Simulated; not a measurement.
# Ti2Ir2, LDA with spin-orbit coupling: a self-consistent calculation at fixed positions

Program: an electronic-structure code (development build), plane waves with its own PAW datasets. The cell matches entry 1537695 of the Crystallography Open Database, at 1.007 times its volume per atom.

## Input

Lengths are in Å, energies in eV and positions fractional. Keys for the starting density, mixing and convergence are left out.

```yaml
crystal:
  lattice:
    - [4.179019, 0.0, 0.0]
    - [0.0, 4.179019, 0.0]
    - [0.0, 0.0, 3.506419]
  atoms:
    - { symbol: Ti, position: [0.0, 0.5, 0.5] }
    - { symbol: Ti, position: [0.5, 0.0, 0.5] }
    - { symbol: Ir, position: [0.0, 0.0, 0.0] }
    - { symbol: Ir, position: [0.5, 0.5, 0.0] }
kpoints:
  mp_grid: { grid: [4, 4, 5], shift: [0.5, 0.5, 0.5] }
magnetization:
  noncollinear: true
  spin_orbit: true
scf:
  occupations: { method: fermi_dirac, width: 0.0831 }
hamiltonian:
  pseudopotentials: { kind: paw_fr }
  xc: lda
basis:
  ecutwfc: 420
```

## Result

- Free energy: -28292.0219 eV per cell, -7073.0055 eV per atom (its zero depends on the PAW datasets)
- Energy extrapolated to zero smearing: -28291.9726 eV per cell
- Valence electrons: 58
- k-points at the start of the run: 9
- Spin: spinor wavefunctions, with every site's spin moment under 0.01 μB

Electrons near each atom are the smooth valence density's integral over a sphere (radii in Å: Ti 1.40, Ir 1.40). The spheres may overlap, only waves up to 11 Å⁻¹ are summed, and the values aren't ionic charges.

| Atom | Electrons |
|---|---|
| Ti 1 | 11.14 |
| Ti 2 | 11.14 |
| Ir 3 | 16.04 |
| Ir 4 | 16.04 |

Long-wave Fourier components of the smooth valence density, as its integral over the cell times exp(-iG·r), in electrons:

| h k l | d, Å | Re | Im |
|---|---|---|---|
| 0 0 1 | 3.506 | 6.41 | 0.00 |
| 1 1 0 | 2.955 | 5.19 | 0.00 |
| 1 -1 0 | 2.955 | 5.19 | 0.00 |
| 1 1 1 | 2.260 | 24.9 | 0.00 |
| 1 1 -1 | 2.260 | 24.9 | 0.00 |
| 1 -1 1 | 2.260 | 24.9 | 0.00 |
| 1 -1 -1 | 2.260 | 24.9 | 0.00 |
| 0 2 0 | 2.090 | 22.3 | 0.00 |
| 2 0 0 | 2.090 | 22.3 | 0.00 |
| 0 2 1 | 1.795 | 0.80 | 0.00 |
| 0 2 -1 | 1.795 | 0.80 | 0.00 |
| 2 0 1 | 1.795 | 0.80 | 0.00 |
| 2 0 -1 | 1.795 | 0.80 | 0.00 |
| 0 0 2 | 1.753 | 16.3 | 0.00 |

This state isn't known to be the ground state.
